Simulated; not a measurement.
# Se2Cu3Cl2O6Be, r2SCAN: a self-consistent calculation at fixed positions

Program: an electronic-structure code (development build), plane waves with its own PAW datasets. The cell is a crystal's, with a point defect. It was generated, and needn't be a real material.

## Input

Lengths are in Å, energies in eV and positions fractional. Keys for the starting density, mixing and convergence are left out.

```yaml
crystal:
  lattice:
    - [4.527151, 3.263502, 0.038199]
    - [4.442017, -3.141161, 0.11093]
    - [2.514381, 0.119143, -7.016952]
  atoms:
    - { symbol: Se, position: [0.849781, 0.823691, 0.740411] }
    - { symbol: Se, position: [0.124749, 0.151964, 0.273262] }
    - { symbol: Cu, position: [0.99564, 0.035502, 0.003536] }
    - { symbol: Cu, position: [0.441446, 0.433208, 0.800449] }
    - { symbol: Cu, position: [0.580944, 0.553765, 0.19861] }
    - { symbol: Cl, position: [0.295181, 0.257473, 0.646799] }
    - { symbol: Cl, position: [0.728124, 0.707359, 0.375684] }
    - { symbol: O, position: [0.740327, 0.10132, 0.850281] }
    - { symbol: O, position: [0.870071, 0.254483, 0.157978] }
    - { symbol: O, position: [0.226573, 0.931327, 0.149417] }
    - { symbol: O, position: [0.094975, 0.701493, 0.871367] }
    - { symbol: O, position: [0.344849, 0.362103, 0.123509] }
    - { symbol: O, position: [0.636477, 0.658386, 0.904694] }
    - { symbol: Be, position: [0.836501, 0.241653, 0.473084] }
  symmetry: { detect: false, time_reversal: true }
kpoints:
  mp_grid: { grid: [4, 4, 3], shift: [0.0, 0.5, 0.0] }
magnetization:
  spin_polarized: true
scf:
  occupations: { method: fermi_dirac }
  lower_state_search: "off"
hamiltonian:
  pseudopotentials: { kind: paw }
  xc: r2scan
total_charge: 1
basis:
  ecutwfc: 500
```

## Result

- Free energy: -36517.6250 eV per cell, -2608.4018 eV per atom (its zero depends on the PAW datasets)
- Energy extrapolated to zero smearing: -36517.5875 eV per cell
- Valence electrons: 140
- k-points at the start of the run: 24
- Spin: collinear
- Total spin moment of the cell: about 0.2 μB

Electrons near each atom are the smooth valence density's integral over a sphere (radii in Å: Se 1.40, Cu 1.40, Cl 1.28, O 0.95, Be 1.31). The spheres may overlap, only waves up to 11 Å⁻¹ are summed, and the values aren't ionic charges. The spin moments are the program's own, from other spheres that don't overlap.

| Atom | Electrons | Spin moment, μB |
|---|---|---|
| Se 1 | 16.24 | 0.00 |
| Se 2 | 17.09 | 0.00 |
| Cu 3 | 19.66 | 0.32 |
| Cu 4 | 18.53 | -0.54 |
| Cu 5 | 18.67 | 0.36 |
| Cl 6 | 6.24 | -0.04 |
| Cl 7 | 6.22 | 0.04 |
| O 8 | 5.74 | -0.05 |
| O 9 | 5.90 | 0.09 |
| O 10 | 5.99 | 0.05 |
| O 11 | 5.70 | -0.06 |
| O 12 | 5.53 | 0.04 |
| O 13 | 5.67 | -0.03 |
| Be 14 | 1.80 | 0.00 |

Long-wave Fourier components of the smooth valence density, as its integral over the cell times exp(-iG·r), in electrons:

| h k l | d, Å | Re | Im |
|---|---|---|---|
| 0 0 1 | 7.056 | 39.3 | -1.35 |
| 1 0 0 | 5.156 | 3.97 | 5.60 |
| 0 1 0 | 5.069 | -1.96 | -6.01 |
| 1 0 1 | 4.666 | -0.30 | -3.55 |
| 0 1 1 | 4.502 | -6.60 | -3.20 |
| 1 1 1 | 4.299 | -23.1 | -6.56 |
| 1 1 0 | 4.246 | 29.7 | -4.45 |
| 0 1 -1 | 3.816 | 16.7 | -0.65 |
| 1 0 -1 | 3.794 | 12.8 | 4.86 |
| 0 0 2 | 3.528 | -35.8 | 1.57 |
| 1 1 2 | 3.281 | -9.04 | -4.57 |
| 1 0 2 | 3.255 | 13.6 | -0.23 |
| 1 1 -1 | 3.211 | 79.1 | 4.35 |
| 1 -1 0 | 3.201 | 70.5 | -0.21 |

This state isn't known to be the ground state.
